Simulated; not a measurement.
# As2CaAl2, PBEsol with spin-orbit coupling: a self-consistent calculation at fixed positions

Program: an electronic-structure code (development build), plane waves with its own PAW datasets. The cell is a known structure type with other elements put in, then strained and with its atoms displaced. It was generated, and needn't be a real material.

## Input

Lengths are in Å, energies in eV and positions fractional. Keys for the starting density, mixing and convergence are left out.

```yaml
crystal:
  lattice:
    - [0.019391, 4.457787, -0.07588]
    - [4.4521, 0.019391, 0.080403]
    - [2.132236, 2.336278, -5.402044]
  atoms:
    - { symbol: As, position: [0.401019, 0.391392, 0.222493] }
    - { symbol: As, position: [0.603929, 0.610939, 0.778885] }
    - { symbol: Ca, position: [0.992, 0.993008, 0.017045] }
    - { symbol: Al, position: [0.746442, 0.240854, 0.512905] }
    - { symbol: Al, position: [0.259402, 0.750574, 0.511315] }
kpoints:
  mp_grid: { grid: [5, 4, 4], shift: [0.5, 0.0, 0.0] }
magnetization:
  noncollinear: true
  spin_orbit: true
scf:
  occupations: { method: fermi_dirac, width: 0.0757 }
hamiltonian:
  pseudopotentials: { kind: paw_fr }
  xc: pbesol
basis:
  ecutwfc: 420
```

## Result

- Free energy: -12470.1413 eV per cell, -2494.0283 eV per atom (its zero depends on the PAW datasets)
- Energy extrapolated to zero smearing: -12470.1155 eV per cell
- Valence electrons: 46
- k-points at the start of the run: 42
- Spin: spinor wavefunctions, with every site's spin moment under 0.01 μB

Electrons near each atom are the smooth valence density's integral over a sphere (radii in Å: As 1.40, Ca 1.40, Al 1.40). The spheres may overlap, only waves up to 11 Å⁻¹ are summed, and the values aren't ionic charges.

| Atom | Electrons |
|---|---|
| As 1 | 14.15 |
| As 2 | 14.20 |
| Ca 3 | 8.38 |
| Al 4 | 1.99 |
| Al 5 | 2.00 |

Long-wave Fourier components of the smooth valence density, as the integral over the cell of the density times exp(-iG·r), in electrons:

| h k l | d, Å | Re | Im |
|---|---|---|---|
| 0 0 1 | 5.399 | 8.84 | -0.60 |
| 1 0 1 | 4.171 | -10.3 | -0.05 |
| 0 1 0 | 4.169 | -11.4 | 0.45 |
| 1 0 0 | 4.068 | -12.2 | 0.64 |
| 0 1 1 | 4.061 | -11.2 | -0.23 |
| 1 1 1 | 3.164 | 25.4 | -0.55 |
| 1 -1 0 | 3.133 | 25.3 | -0.07 |
| 0 1 -1 | 2.851 | 14.8 | 0.77 |
| 1 0 2 | 2.850 | 15.8 | -1.11 |
| 1 -1 1 | 2.772 | 8.10 | -0.62 |
| 1 0 -1 | 2.753 | 13.5 | 0.70 |
| 0 1 2 | 2.749 | 14.6 | -1.02 |
| 1 1 0 | 2.732 | 10.1 | 0.38 |
| 1 1 2 | 2.728 | 7.65 | -0.76 |

This state isn't known to be the ground state.
